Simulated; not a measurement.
# NY, HSE06: a self-consistent calculation at fixed positions

Program: an electronic-structure code (development build), plane waves with its own PAW datasets. The cell is a known structure type with other elements put in, at an estimated volume, with no exact symmetry. It was generated, and needn't be a real material.

## Input

Lengths are in Å, energies in eV and positions fractional. Keys for the starting density, mixing and convergence are left out.

```yaml
crystal:
  lattice:
    - [-0.03905345, 2.55006399, 2.54221517]
    - [2.45177596, -0.01263851, 2.51580024]
    - [2.43832649, 2.51019859, 0.00081195]
  atoms:
    - { symbol: "N", position: [0.96708, 0.945574, 0.999788] }
    - { symbol: "Y", position: [0.528925, 0.569922, 0.486924] }
kpoints:
  mp_grid: { grid: [4, 4, 4], shift: [0, 0, 0] }
magnetization:
  spin_polarized: false
scf:
  occupations: { method: fermi_dirac, width: 0.0348 }
hamiltonian:
  pseudopotentials: { kind: paw }
  xc: hse06
basis:
  ecutwfc: 420
```

## Result

The hybrid ran on the mesh above. Its free energy and density were then corrected to a 6×6×6 mesh, by adding the change that a PBE run showed between the two meshes.

- Free energy: -4238.0083 eV per cell, -2119.0042 eV per atom (its zero depends on the PAW datasets)
- Valence electrons: 16
- k-points at the start of the run: 36
- Spin: not polarised

Electrons near each atom are the smooth valence density's integral over a sphere (radii in Å: N 1.02, Y 1.40). The spheres may overlap, only waves up to 11 Å⁻¹ are summed, and the values aren't ionic charges.

| Atom | Electrons |
|---|---|
| N 1 | 4.89 |
| Y 2 | 9.11 |

Long-wave Fourier components of the smooth valence density, as its integral over the cell times exp(-iG·r), in electrons:

| h k l | d, Å | Re | Im |
|---|---|---|---|
| 1 0 0 | 2.938 | -1.63 | 1.65 |
| 0 1 0 | 2.897 | -1.35 | 3.33 |
| 1 1 1 | 2.877 | -1.41 | 4.41 |
| 0 0 1 | 2.877 | -1.58 | -0.40 |
| 1 0 1 | 2.536 | 7.26 | 0.21 |
| 1 1 0 | 2.528 | 6.00 | -0.84 |
| 0 1 1 | 2.464 | 6.58 | -0.42 |
| 2 1 1 | 1.800 | 2.83 | -0.34 |
| 1 -1 0 | 1.786 | 3.67 | 0.33 |
| 0 1 -1 | 1.781 | 3.33 | -0.52 |
| 1 0 -1 | 1.774 | 3.52 | -0.23 |
| 1 2 1 | 1.756 | 2.11 | -0.53 |
| 1 1 2 | 1.749 | 3.13 | -0.11 |
| 2 0 1 | 1.540 | -0.39 | 0.82 |

This state isn't known to be the ground state.
